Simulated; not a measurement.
# Br16Be8, PBE: a self-consistent calculation at fixed positions

Program: an electronic-structure code (development build), plane waves with its own PAW datasets. The cell is disordered. It was generated, and needn't be a real material.

## Input

Lengths are in Å, energies in eV and positions fractional. Keys for the starting density, mixing and convergence are left out.

```yaml
crystal:
  lattice:
    - [9.013917, 0.025267, 0.287393]
    - [0.519882, 8.817928, -1.765693]
    - [0.667057, -0.380846, 9.053012]
  atoms:
    - { symbol: Br, position: [0.840155, 0.153275, 0.613015] }
    - { symbol: Br, position: [0.192732, 0.710173, 0.030746] }
    - { symbol: Br, position: [0.237912, 0.631487, 0.420519] }
    - { symbol: Br, position: [0.68878, 0.36973, 0.118935] }
    - { symbol: Br, position: [0.807395, 0.586673, 0.498795] }
    - { symbol: Br, position: [0.308416, 0.406061, 0.76982] }
    - { symbol: Br, position: [0.039122, 0.876694, 0.695303] }
    - { symbol: Br, position: [0.541219, 0.161201, 0.838685] }
    - { symbol: Br, position: [0.100295, 0.320476, 0.464068] }
    - { symbol: Br, position: [0.963402, 0.110483, 0.141397] }
    - { symbol: Br, position: [0.512322, 0.398031, 0.454439] }
    - { symbol: Br, position: [0.480773, 0.76157, 0.212224] }
    - { symbol: Br, position: [0.972912, 0.552925, 0.789224] }
    - { symbol: Br, position: [0.025817, 0.461754, 0.180829] }
    - { symbol: Br, position: [0.982641, 0.861575, 0.34632] }
    - { symbol: Br, position: [0.742147, 0.908602, 0.930963] }
    - { symbol: Be, position: [0.374781, 0.722097, 0.718532] }
    - { symbol: Be, position: [0.80613, 0.679278, 0.107509] }
    - { symbol: Be, position: [0.301189, 0.061592, 0.633368] }
    - { symbol: Be, position: [0.325294, 0.281637, 0.124929] }
    - { symbol: Be, position: [0.638501, 0.520102, 0.855373] }
    - { symbol: Be, position: [0.372269, 0.097267, 0.332577] }
    - { symbol: Be, position: [0.685753, 0.017663, 0.303566] }
    - { symbol: Be, position: [0.251747, 0.002386, 0.929114] }
kpoints:
  mp_grid: { grid: [2, 2, 2], shift: [0.0, 0.0, 0.0] }
magnetization:
  spin_polarized: false
scf:
  occupations: { method: fermi_dirac, width: 0.1261 }
  lower_state_search: "off"
hamiltonian:
  pseudopotentials: { kind: paw }
  xc: pbe
basis:
  ecutwfc: 420
```

## Result

- Free energy: -45253.9308 eV per cell, -1885.5805 eV per atom (its zero depends on the PAW datasets)
- Energy extrapolated to zero smearing: -45253.2891 eV per cell
- Valence electrons: 128
- k-points at the start of the run: 8
- Spin: not polarised

Electrons near each atom are the smooth valence density's integral over a sphere (radii in Å: Br 1.40, Be 1.31). The spheres may overlap, only waves up to 11 Å⁻¹ are summed, and the values aren't ionic charges.

| Atom | Electrons |
|---|---|
| Br 1 | 5.84 |
| Br 2 | 5.88 |
| Br 3 | 5.86 |
| Br 4 | 5.88 |
| Br 5 | 5.84 |
| Br 6 | 5.88 |
| Br 7 | 5.84 |
| Br 8 | 5.87 |
| Br 9 | 5.82 |
| Br 10 | 5.87 |
| Br 11 | 5.85 |
| Br 12 | 5.88 |
| Br 13 | 5.84 |
| Br 14 | 5.87 |
| Br 15 | 5.84 |
| Br 16 | 5.87 |
| Be 17 | 0.89 |
| Be 18 | 0.85 |
| Be 19 | 0.94 |
| Be 20 | 0.91 |
| Be 21 | 0.81 |
| Be 22 | 1.00 |
| Be 23 | 0.85 |
| Be 24 | 0.95 |

Long-wave Fourier components of the smooth valence density, as its integral over the cell times exp(-iG·r), in electrons:

| h k l | d, Å | Re | Im |
|---|---|---|---|
| 1 0 0 | 8.939 | 16.4 | 0.98 |
| 0 0 1 | 8.772 | -2.22 | -3.58 |
| 0 1 0 | 8.733 | -11.4 | 1.24 |
| 0 1 -1 | 7.097 | 3.10 | -0.91 |
| 1 0 1 | 6.678 | -5.56 | 2.37 |
| 1 1 0 | 6.517 | 7.81 | 15.6 |
| 1 -1 0 | 6.008 | -4.23 | 0.59 |
| 1 0 -1 | 5.913 | -5.15 | 5.49 |
| 1 -1 1 | 5.647 | -1.46 | 3.08 |
| 0 1 1 | 5.559 | 11.8 | 7.02 |
| 1 1 -1 | 5.474 | 11.1 | 6.94 |
| 1 1 1 | 5.019 | -15.6 | -4.00 |
| 1 -1 -1 | 4.470 | -14.6 | 0.67 |
| 2 0 0 | 4.470 | 7.80 | -0.22 |

This state isn't known to be the ground state.
